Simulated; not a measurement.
# Cs2Se6Y2In2, PBE with spin-orbit coupling: a self-consistent calculation at fixed positions

Program: an electronic-structure code (development build), plane waves with its own PAW datasets. The cell is a known structure type with other elements put in, at an estimated volume. It was generated, and needn't be a real material.

## Input

Lengths are in Å, energies in eV and positions fractional. Keys for the starting density, mixing and convergence are left out.

```yaml
crystal:
  lattice:
    - [4.228056, 0.0, 0.0]
    - [2.114028, -8.073679, 0.0]
    - [0.0, 0.0, -11.158417]
  atoms:
    - { symbol: Cs, position: [0.74095, 0.5181, 0.75] }
    - { symbol: Cs, position: [0.25905, 0.4819, 0.25] }
    - { symbol: Se, position: [0.3813, 0.2374, 0.9422] }
    - { symbol: Se, position: [0.6187, 0.7626, 0.4422] }
    - { symbol: Se, position: [0.6187, 0.7626, 0.0578] }
    - { symbol: Se, position: [0.3813, 0.2374, 0.5578] }
    - { symbol: "Y", position: [0.0, 0.0, 0.0] }
    - { symbol: "Y", position: [0.0, 0.0, 0.5] }
    - { symbol: Se, position: [0.05435, 0.8913, 0.75] }
    - { symbol: Se, position: [0.94565, 0.1087, 0.25] }
    - { symbol: In, position: [0.45945, 0.0811, 0.75] }
    - { symbol: In, position: [0.54055, 0.9189, 0.25] }
kpoints:
  mp_grid: { grid: [5, 3, 2], shift: [0.5, 0.0, 0.0] }
magnetization:
  noncollinear: true
  spin_orbit: true
scf:
  occupations: { method: methfessel_paxton, width: 0.1483 }
hamiltonian:
  pseudopotentials: { kind: paw_fr }
  xc: pbe
basis:
  ecutwfc: 420
```

## Result

- Free energy: -63076.9472 eV per cell, -5256.4123 eV per atom (its zero depends on the PAW datasets)
- Energy extrapolated to zero smearing: -63076.9465 eV per cell
- Valence electrons: 162
- k-points at the start of the run: 16
- Spin: spinor wavefunctions, with every site's spin moment under 0.01 μB

Electrons near each atom are the smooth valence density's integral over a sphere (radii in Å: Cs 1.40, Se 1.40, Y 1.40, In 1.40). The spheres may overlap, only waves up to 11 Å⁻¹ are summed, and the values aren't ionic charges.

| Atom | Electrons |
|---|---|
| Cs 1 | 6.71 |
| Cs 2 | 6.71 |
| Se 3 | 15.11 |
| Se 4 | 15.11 |
| Se 5 | 15.11 |
| Se 6 | 15.11 |
| Y 7 | 8.78 |
| Y 8 | 8.78 |
| Se 9 | 15.15 |
| Se 10 | 15.15 |
| In 11 | 11.73 |
| In 12 | 11.73 |

Long-wave Fourier components of the smooth valence density, as its integral over the cell times exp(-iG·r), in electrons:

| h k l | d, Å | Re | Im |
|---|---|---|---|
| 0 1 0 | 8.074 | 53.2 | 0.00 |
| 0 1 1 | 6.541 | 11.8 | 0.00 |
| 0 1 -1 | 6.541 | -11.8 | 0.00 |
| 0 0 2 | 5.579 | -2.93 | 0.00 |
| 0 1 2 | 4.590 | -9.28 | 0.00 |
| 0 1 -2 | 4.590 | -9.28 | 0.00 |
| 1 0 0 | 4.090 | -18.5 | 0.00 |
| 1 1 0 | 4.090 | -18.5 | 0.00 |
| 0 2 0 | 4.037 | -12.6 | 0.00 |
| 1 0 1 | 3.840 | 16.1 | 0.00 |
| 1 0 -1 | 3.840 | -16.1 | 0.00 |
| 1 1 1 | 3.840 | -16.1 | 0.00 |
| 1 1 -1 | 3.840 | 16.1 | 0.00 |
| 0 2 1 | 3.796 | -4.44 | 0.00 |

This state isn't known to be the ground state.
